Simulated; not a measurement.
# Mn3GaN, PBEsol +U: a self-consistent calculation at fixed positions

Program: an electronic-structure code (development build), plane waves with its own PAW datasets. The cell is a crystal's, with a point defect. It was generated, and needn't be a real material.

## Input

Lengths are in Å, energies in eV and positions fractional. Keys for the starting density, mixing and convergence are left out.

```yaml
crystal:
  lattice:
    - [3.845462, -0.001099, -0.0039]
    - [-0.001099, 3.865819, -0.010332]
    - [-0.0039, -0.010332, 3.870476]
  atoms:
    - { symbol: Mn, position: [0.00047, 0.00295, 0.994344], spin: 4.5, spin_axis: [0.44667, -0.00252, 0.8947] }
    - { symbol: Mn, position: [0.014605, 0.495232, 0.497963], spin: 4.5, spin_axis: [0.44775, 0.00226, -0.89415] }
    - { symbol: Ga, position: [0.520306, 0.002393, 0.507343] }
    - { symbol: Mn, position: [0.508058, 0.501186, 0.97639], spin: 4.5, spin_axis: [0.44667, -0.00252, 0.8947] }
    - { symbol: "N", position: [0.515518, 0.481053, 0.50729] }
kpoints:
  mp_grid: { grid: [5, 5, 5], shift: [0.0, 0.5, 0.5] }
magnetization:
  noncollinear: true
  spin_orbit: false
scf:
  occupations: { method: cold, width: 0.0927 }
hamiltonian:
  pseudopotentials: { kind: paw }
  xc: pbesol
  hubbard:
    projectors: all-electron-ortho-atomic
    sites: [{ species: Mn, l: d, u_eff: 3.74 }]
basis:
  ecutwfc: 420
```

## Result

- Free energy: -15720.1598 eV per cell, -3144.0320 eV per atom (its zero depends on the PAW datasets)
- Energy extrapolated to zero smearing: -15720.1601 eV per cell
- Valence electrons: 63
- k-points at the start of the run: 125
- Spin: spinor wavefunctions
- Total spin moment of the cell: about (3.1, 0.0, 1.3) μB

Electrons near each atom are the smooth valence density's integral over a sphere (radii in Å: Mn 1.40, Ga 1.40, N 1.02). The spheres may overlap, only waves up to 11 Å⁻¹ are summed, and the values aren't ionic charges. The spin moments are the program's own, under a smooth weight round each atom that overlaps its neighbours', so an atom can show some of a neighbour's spin and they needn't add up to the total.

| Atom | Electrons | Spin moment (x, y, z), μB |
|---|---|---|
| Mn 1 | 14.42 | 3.41, -0.01, 1.38 |
| Mn 2 | 15.08 | 1.12, 0.01, -3.19 |
| Ga 3 | 12.98 | -0.06, 0.00, -0.01 |
| Mn 4 | 15.11 | -1.57, -0.01, 2.99 |
| N 5 | 5.31 | -0.06, 0.00, -0.01 |

Eigenvalues of the Hubbard occupation matrices (spin and orbital together):

- Mn 1 3d: 0.10 0.10 0.13 0.16 0.24 0.95 0.97 0.97 0.98 0.98
- Mn 2 3d: 0.11 0.13 0.16 0.19 0.34 0.82 0.96 0.96 0.98 0.98
- Mn 4 3d: 0.10 0.13 0.16 0.20 0.35 0.82 0.95 0.96 0.97 0.98

Long-wave Fourier components of the smooth valence density, as the integral over the cell of the density times exp(-iG·r), in electrons:

| h k l | d, Å | Re | Im |
|---|---|---|---|
| 0 0 1 | 3.870 | -2.48 | 2.68 |
| 0 1 0 | 3.866 | -5.48 | -1.10 |
| 1 0 0 | 3.845 | -2.27 | 1.17 |
| 0 1 -1 | 2.743 | 4.30 | 1.42 |
| 1 0 -1 | 2.731 | 2.16 | 1.72 |
| 0 1 1 | 2.728 | 4.30 | -0.05 |
| 1 -1 0 | 2.727 | 4.26 | 1.22 |
| 1 1 0 | 2.725 | 4.30 | 1.13 |
| 1 0 1 | 2.725 | 1.86 | -1.80 |
| 1 1 -1 | 2.234 | 29.7 | -3.71 |
| 1 -1 1 | 2.232 | 29.8 | -0.12 |
| 1 -1 -1 | 2.227 | 29.6 | -2.93 |
| 1 1 1 | 2.223 | 29.6 | -0.88 |
| 0 0 2 | 1.935 | 30.1 | 2.02 |

This state isn't known to be the ground state.
